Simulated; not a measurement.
# Mn10V5Ga5, PBE: a self-consistent calculation at fixed positions

Program: an electronic-structure code (development build), plane waves with its own PAW datasets. The cell is a slab in vacuum. It was generated, and needn't be a real material.

## Input

Lengths are in Å, energies in eV and positions fractional. Keys for the starting density, mixing and convergence are left out.

```yaml
crystal:
  lattice:
    - [4.423895, 0.0, 0.0]
    - [2.307071, 3.886027, 0.0]
    - [0.0, 0.0, 26.030101]
  atoms:
    - { symbol: Mn, position: [0.272232, 0.305092, 0.019582] }
    - { symbol: Mn, position: [0.663186, 0.57543, 0.156682] }
    - { symbol: Mn, position: [0.019911, 0.867335, 0.300979] }
    - { symbol: Mn, position: [0.406163, 0.124092, 0.431058] }
    - { symbol: Mn, position: [0.80976, 0.399241, 0.574513] }
    - { symbol: Mn, position: [0.959296, 0.936789, 0.08771] }
    - { symbol: Mn, position: [0.360929, 0.225635, 0.228702] }
    - { symbol: Mn, position: [0.710089, 0.490405, 0.356845] }
    - { symbol: Mn, position: [0.08934, 0.759725, 0.505185] }
    - { symbol: Mn, position: [0.482592, 0.077155, 0.647769] }
    - { symbol: V, position: [0.66724, 0.570903, 0.055361] }
    - { symbol: V, position: [0.028071, 0.880327, 0.190923] }
    - { symbol: V, position: [0.370047, 0.156959, 0.326869] }
    - { symbol: V, position: [0.760451, 0.449122, 0.468931] }
    - { symbol: V, position: [0.127312, 0.759116, 0.612583] }
    - { symbol: Ga, position: [0.341371, 0.202532, 0.12369] }
    - { symbol: Ga, position: [0.680904, 0.527677, 0.2574] }
    - { symbol: Ga, position: [0.061267, 0.823703, 0.397992] }
    - { symbol: Ga, position: [0.431583, 0.123894, 0.541914] }
    - { symbol: Ga, position: [0.793417, 0.394748, 0.680682] }
kpoints:
  mp_grid: { grid: [5, 5, 1], shift: [0.5, 0.0, 0.0] }
magnetization:
  spin_polarized: false
scf:
  occupations: { method: fermi_dirac }
  lower_state_search: "off"
hamiltonian:
  pseudopotentials: { kind: paw }
  xc: pbe
basis:
  ecutwfc: 420
```

## Result

- Free energy: -72453.7844 eV per cell, -3622.6892 eV per atom (its zero depends on the PAW datasets)
- Energy extrapolated to zero smearing: -72453.1360 eV per cell
- Valence electrons: 280
- k-points at the start of the run: 13
- Spin: not polarised

Electrons near each atom are the smooth valence density's integral over a sphere (radii in Å: Mn 1.40, V 1.40, Ga 1.40). The spheres may overlap, only waves up to 11 Å⁻¹ are summed, and the values aren't ionic charges.

| Atom | Electrons |
|---|---|
| Mn 1 | 14.08 |
| Mn 2 | 14.41 |
| Mn 3 | 14.40 |
| Mn 4 | 14.30 |
| Mn 5 | 14.33 |
| Mn 6 | 14.32 |
| Mn 7 | 14.40 |
| Mn 8 | 14.36 |
| Mn 9 | 14.28 |
| Mn 10 | 14.23 |
| V 11 | 11.97 |
| V 12 | 11.99 |
| V 13 | 12.14 |
| V 14 | 11.94 |
| V 15 | 11.91 |
| Ga 16 | 12.11 |
| Ga 17 | 12.14 |
| Ga 18 | 12.08 |
| Ga 19 | 12.05 |
| Ga 20 | 11.82 |

Long-wave Fourier components of the smooth valence density, as the integral over the cell of the density times exp(-iG·r), in electrons:

| h k l | d, Å | Re | Im |
|---|---|---|---|
| 0 0 1 | 26.030 | -58.2 | -86.4 |
| 0 0 2 | 13.015 | 15.4 | -56.0 |
| 0 0 3 | 8.677 | 14.3 | -2.99 |
| 0 0 4 | 6.508 | -16.6 | -14.9 |
| 0 0 5 | 5.206 | -2.84 | -20.2 |
| 0 0 6 | 4.338 | 11.7 | -6.02 |
| 0 1 0 | 3.886 | -3.80 | -16.7 |
| 1 1 0 | 3.885 | -6.56 | -3.83 |
| 0 1 1 | 3.843 | 1.08 | -4.06 |
| 0 1 -1 | 3.843 | -12.5 | 0.62 |
| 1 1 1 | 3.842 | -3.83 | -1.81 |
| 1 1 -1 | 3.842 | -8.54 | 2.84 |
| 1 0 0 | 3.804 | -3.64 | 4.02 |
| 1 0 1 | 3.764 | -7.98 | -4.57 |

This state isn't known to be the ground state. Spin polarisation was switched off, and a magnetic state may lie much lower.
